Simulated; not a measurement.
# Sc2Cd6, a composed functional: a self-consistent calculation at fixed positions

Program: an electronic-structure code (development build), plane waves with its own PAW datasets. The cell matches entry 1525206 of the Crystallography Open Database, at 1.014 times its volume per atom.

## Input

Lengths are in Å, energies in eV and positions fractional. Keys for the starting density, mixing and convergence are left out.

```yaml
crystal:
  lattice:
    - [3.179135, 5.506423, 0.0]
    - [-3.179135, 5.506423, 0.0]
    - [0.0, 0.0, 4.874674]
  atoms:
    - { symbol: Sc, position: [0.3333, 0.3334, 0.25] }
    - { symbol: Sc, position: [0.6666, 0.6667, 0.75] }
    - { symbol: Cd, position: [0.833, 0.833, 0.25] }
    - { symbol: Cd, position: [0.167, 0.666, 0.75] }
    - { symbol: Cd, position: [0.334, 0.833, 0.25] }
    - { symbol: Cd, position: [0.167, 0.167, 0.75] }
    - { symbol: Cd, position: [0.833, 0.334, 0.25] }
    - { symbol: Cd, position: [0.666, 0.167, 0.75] }
kpoints:
  mp_grid: { grid: [3, 3, 4], shift: [0.0, 0.0, 0.0] }
magnetization:
  spin_polarized: false
scf:
  occupations: { method: fermi_dirac }
  lower_state_search: "off"
hamiltonian:
  pseudopotentials: { kind: paw }
  xc:
    exchange: { pbe: { weight: 1.0, kappa: 0.481, mu: 0.1536 } }
    correlation: pbe
basis:
  ecutwfc: 420
```

## Result

- Free energy: -53401.8618 eV per cell, -6675.2327 eV per atom (its zero depends on the PAW datasets)
- Energy extrapolated to zero smearing: -53401.7859 eV per cell
- Valence electrons: 142
- k-points at the start of the run: 12
- Spin: not polarised

Electrons near each atom are the smooth valence density's integral over a sphere (radii in Å: Sc 1.40, Cd 1.40). The spheres may overlap, only waves up to 11 Å⁻¹ are summed, and the values aren't ionic charges.

| Atom | Electrons |
|---|---|
| Sc 1 | 9.43 |
| Sc 2 | 9.43 |
| Cd 3 | 18.79 |
| Cd 4 | 18.79 |
| Cd 5 | 18.79 |
| Cd 6 | 18.79 |
| Cd 7 | 18.79 |
| Cd 8 | 18.79 |

Long-wave Fourier components of the smooth valence density, as its integral over the cell times exp(-iG·r), in electrons:

| h k l | d, Å | Re | Im |
|---|---|---|---|
| 0 1 0 | 5.506 | 8.24 | 0.00 |
| 1 0 0 | 5.506 | 8.24 | 0.00 |
| 1 1 0 | 5.506 | 8.25 | 0.00 |
| 0 1 1 | 3.650 | 13.7 | 0.00 |
| 0 1 -1 | 3.650 | -13.7 | 0.00 |
| 1 0 1 | 3.650 | 13.7 | 0.00 |
| 1 0 -1 | 3.650 | -13.7 | 0.00 |
| 1 1 1 | 3.650 | -13.7 | 0.00 |
| 1 1 -1 | 3.650 | 13.7 | 0.00 |
| 1 -1 0 | 3.179 | -14.9 | 0.01 |
| 1 2 0 | 3.179 | -14.9 | 0.00 |
| 2 1 0 | 3.179 | -14.9 | 0.00 |
| 0 2 0 | 2.753 | -43.6 | 0.00 |
| 2 0 0 | 2.753 | -43.6 | 0.00 |

This state isn't known to be the ground state.
